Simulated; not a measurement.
# S2Ni2, HSE06: a self-consistent calculation at fixed positions

Program: an electronic-structure code (development build), plane waves with its own PAW datasets. The cell is strained, with displaced atoms. It was generated, and needn't be a real material.

## Input

Lengths are in Å, energies in eV and positions fractional. Keys for the starting density, mixing and convergence are left out.

```yaml
crystal:
  lattice:
    - [3.519017, 0.003414, -0.016345]
    - [-1.756552, 3.028362, 0.006784]
    - [-0.025446, -0.002496, 5.384414]
  atoms:
    - { symbol: S, position: [0.34216, 0.682428, 0.245216] }
    - { symbol: S, position: [0.688662, 0.362862, 0.750356] }
    - { symbol: Ni, position: [0.030764, 0.025193, 0.014167], spin: 2.0 }
    - { symbol: Ni, position: [0.940796, 0.955283, 0.499875], spin: 2.0 }
kpoints:
  mp_grid: { grid: [6, 6, 4], shift: [0, 0, 0] }
magnetization:
  spin_polarized: true
scf:
  occupations: { method: fermi_dirac }
hamiltonian:
  pseudopotentials: { kind: paw }
  xc: hse06
basis:
  ecutwfc: 420
```

## Result

- Free energy: -13483.3028 eV per cell, -3370.8257 eV per atom (its zero depends on the PAW datasets)
- Energy extrapolated to zero smearing: -13483.3028 eV per cell
- Valence electrons: 48
- k-points at the start of the run: 76
- Spin: collinear
- Total spin moment of the cell: about 0.0 μB

Electrons near each atom are the smooth valence density's integral over a sphere (radii in Å: S 1.32, Ni 1.38). The spheres may overlap, only waves up to 11 Å⁻¹ are summed, and the values aren't ionic charges. The spin moments are the program's own, from other spheres that don't overlap.

| Atom | Electrons | Spin moment, μB |
|---|---|---|
| S 1 | 5.56 | -0.01 |
| S 2 | 5.52 | 0.01 |
| Ni 3 | 17.54 | -1.45 |
| Ni 4 | 17.56 | 1.44 |

Long-wave Fourier components of the smooth valence density, as its integral over the cell times exp(-iG·r), in electrons:

| h k l | d, Å | Re | Im |
|---|---|---|---|
| 0 0 1 | 5.384 | 0.09 | -1.44 |
| 1 0 0 | 3.046 | 23.5 | 2.58 |
| 1 -1 0 | 3.041 | 24.4 | 0.64 |
| 0 1 0 | 3.030 | 23.6 | 2.06 |
| 0 0 2 | 2.692 | 21.1 | -2.39 |
| 1 0 -1 | 2.661 | 4.45 | -6.38 |
| 1 -1 -1 | 2.656 | -3.59 | -0.57 |
| 0 1 -1 | 2.642 | -2.98 | -3.85 |
| 1 0 1 | 2.641 | -3.27 | -7.88 |
| 0 1 1 | 2.640 | 3.51 | -7.11 |
| 1 -1 1 | 2.639 | 3.46 | -2.54 |
| 1 0 -2 | 2.026 | 21.2 | 3.61 |
| 1 -1 -2 | 2.023 | 21.8 | 2.47 |
| 0 1 -2 | 2.013 | 21.4 | 3.01 |

This state isn't known to be the ground state.
